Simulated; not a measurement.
# Li4Ge2Zr, PBE: a self-consistent calculation at fixed positions

Program: an electronic-structure code (development build), plane waves with its own PAW datasets. The cell is strained, with displaced atoms. It was generated, and needn't be a real material.

## Input

Lengths are in Å, energies in eV and positions fractional. Keys for the starting density, mixing and convergence are left out.

```yaml
crystal:
  lattice:
    - [4.849203, 0.035601, 0.018084]
    - [-2.39377, 4.004128, 0.005578]
    - [-2.39111, 1.344513, 6.206823]
  atoms:
    - { symbol: Li, position: [0.781619, 0.221373, 0.357376] }
    - { symbol: Li, position: [0.205644, 0.793148, 0.636023] }
    - { symbol: Li, position: [0.970523, 0.086002, 0.769435] }
    - { symbol: Li, position: [0.087958, 0.935135, 0.199013] }
    - { symbol: Ge, position: [0.60949, 0.356287, 0.884472] }
    - { symbol: Ge, position: [0.382621, 0.655671, 0.078131] }
    - { symbol: Zr, position: [0.464491, 0.471631, 0.515996] }
kpoints:
  mp_grid: { grid: [5, 5, 3], shift: [0.5, 0.5, 0.5] }
magnetization:
  spin_polarized: false
scf:
  occupations: { method: fermi_dirac }
  lower_state_search: "off"
hamiltonian:
  pseudopotentials: { kind: paw }
  xc: pbe
basis:
  ecutwfc: 420
```

## Result

- Free energy: -13591.2459 eV per cell, -1941.6066 eV per atom (its zero depends on the PAW datasets)
- Energy extrapolated to zero smearing: -13591.1673 eV per cell
- Valence electrons: 52
- k-points at the start of the run: 38
- Spin: not polarised

Electrons near each atom are the smooth valence density's integral over a sphere (radii in Å: Li 1.40, Ge 1.40, Zr 1.40). The spheres may overlap, only waves up to 11 Å⁻¹ are summed, and the values aren't ionic charges.

| Atom | Electrons |
|---|---|
| Li 1 | 2.78 |
| Li 2 | 2.88 |
| Li 3 | 2.79 |
| Li 4 | 2.64 |
| Ge 5 | 13.07 |
| Ge 6 | 12.77 |
| Zr 7 | 10.23 |

Long-wave Fourier components of the smooth valence density, as its integral over the cell times exp(-iG·r), in electrons:

| h k l | d, Å | Re | Im |
|---|---|---|---|
| 0 0 1 | 6.211 | 8.40 | 3.51 |
| 1 0 0 | 4.088 | -19.7 | -2.86 |
| 1 -1 -1 | 4.026 | -17.3 | -1.14 |
| 0 1 0 | 3.925 | -15.8 | -1.20 |
| 1 0 -1 | 3.800 | 0.12 | 2.15 |
| 1 -1 0 | 3.776 | 4.64 | -0.46 |
| 0 1 1 | 3.702 | 5.74 | 0.67 |
| 1 0 1 | 3.127 | -11.7 | -1.89 |
| 0 0 2 | 3.105 | 8.32 | -0.36 |
| 1 -1 -2 | 3.084 | -11.6 | 5.22 |
| 0 1 -1 | 3.034 | -11.3 | 4.54 |
| 1 -1 1 | 2.769 | 4.93 | 2.39 |
| 1 0 -2 | 2.768 | 2.47 | -2.61 |
| 0 1 2 | 2.743 | 5.73 | 1.86 |

This state isn't known to be the ground state.
